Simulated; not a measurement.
# Ti4Pd4, r2SCAN: a self-consistent calculation at fixed positions

Program: an electronic-structure code (development build), plane waves with its own PAW datasets. The cell is strained, with displaced atoms. It was generated, and needn't be a real material.

## Input

Lengths are in Å, energies in eV and positions fractional. Keys for the starting density, mixing and convergence are left out.

```yaml
crystal:
  lattice:
    - [6.456239, 3.236179, 0.012559]
    - [-0.027785, 6.527928, 0.134513]
    - [-0.027349, 0.067257, 3.215999]
  atoms:
    - { symbol: Ti, position: [0.22707, 0.119877, 0.510863] }
    - { symbol: Ti, position: [0.258992, 0.637272, 0.471782] }
    - { symbol: Ti, position: [0.748208, 0.379687, 0.426434] }
    - { symbol: Ti, position: [0.719077, 0.900579, 0.497744] }
    - { symbol: Pd, position: [0.002986, 0.006662, 0.939134] }
    - { symbol: Pd, position: [0.023466, 0.515933, 0.965038] }
    - { symbol: Pd, position: [0.504819, 0.269218, 0.005346] }
    - { symbol: Pd, position: [0.496787, 0.722623, 0.872447] }
kpoints:
  mp_grid: { grid: [3, 3, 6], shift: [0.0, 0.0, 0.0] }
magnetization:
  spin_polarized: false
scf:
  occupations: { method: fermi_dirac }
  lower_state_search: "off"
hamiltonian:
  pseudopotentials: { kind: paw }
  xc: r2scan
basis:
  ecutwfc: 500
```

## Result

- Free energy: -37963.6331 eV per cell, -4745.4541 eV per atom (its zero depends on the PAW datasets)
- Energy extrapolated to zero smearing: -37963.4363 eV per cell
- Valence electrons: 120
- k-points at the start of the run: 28
- Spin: not polarised

Electrons near each atom are the smooth valence density's integral over a sphere (radii in Å: Ti 1.40, Pd 1.40). The spheres may overlap, only waves up to 11 Å⁻¹ are summed, and the values aren't ionic charges.

| Atom | Electrons |
|---|---|
| Ti 1 | 10.76 |
| Ti 2 | 10.89 |
| Ti 3 | 10.76 |
| Ti 4 | 10.66 |
| Pd 5 | 17.44 |
| Pd 6 | 17.32 |
| Pd 7 | 17.41 |
| Pd 8 | 17.52 |

Long-wave Fourier components of the smooth valence density, as its integral over the cell times exp(-iG·r), in electrons:

| h k l | d, Å | Re | Im |
|---|---|---|---|
| 1 0 0 | 6.469 | -1.40 | -2.61 |
| 0 1 0 | 5.844 | -2.92 | 0.53 |
| 1 1 0 | 5.806 | 7.80 | 0.48 |
| 1 -1 0 | 3.611 | 1.52 | 2.84 |
| 2 1 0 | 3.584 | -5.46 | -0.39 |
| 1 2 0 | 3.262 | 17.2 | -3.08 |
| 2 0 0 | 3.235 | 19.2 | -8.77 |
| 0 0 1 | 3.214 | 14.7 | 11.4 |
| 0 2 0 | 2.922 | 2.78 | -4.67 |
| 2 2 0 | 2.903 | -0.42 | -8.35 |
| 1 0 -1 | 2.897 | 0.03 | -0.09 |
| 0 1 1 | 2.870 | -14.2 | 0.68 |
| 1 0 1 | 2.859 | 6.11 | -1.81 |
| 1 1 1 | 2.847 | 9.11 | 6.72 |

This state isn't known to be the ground state.
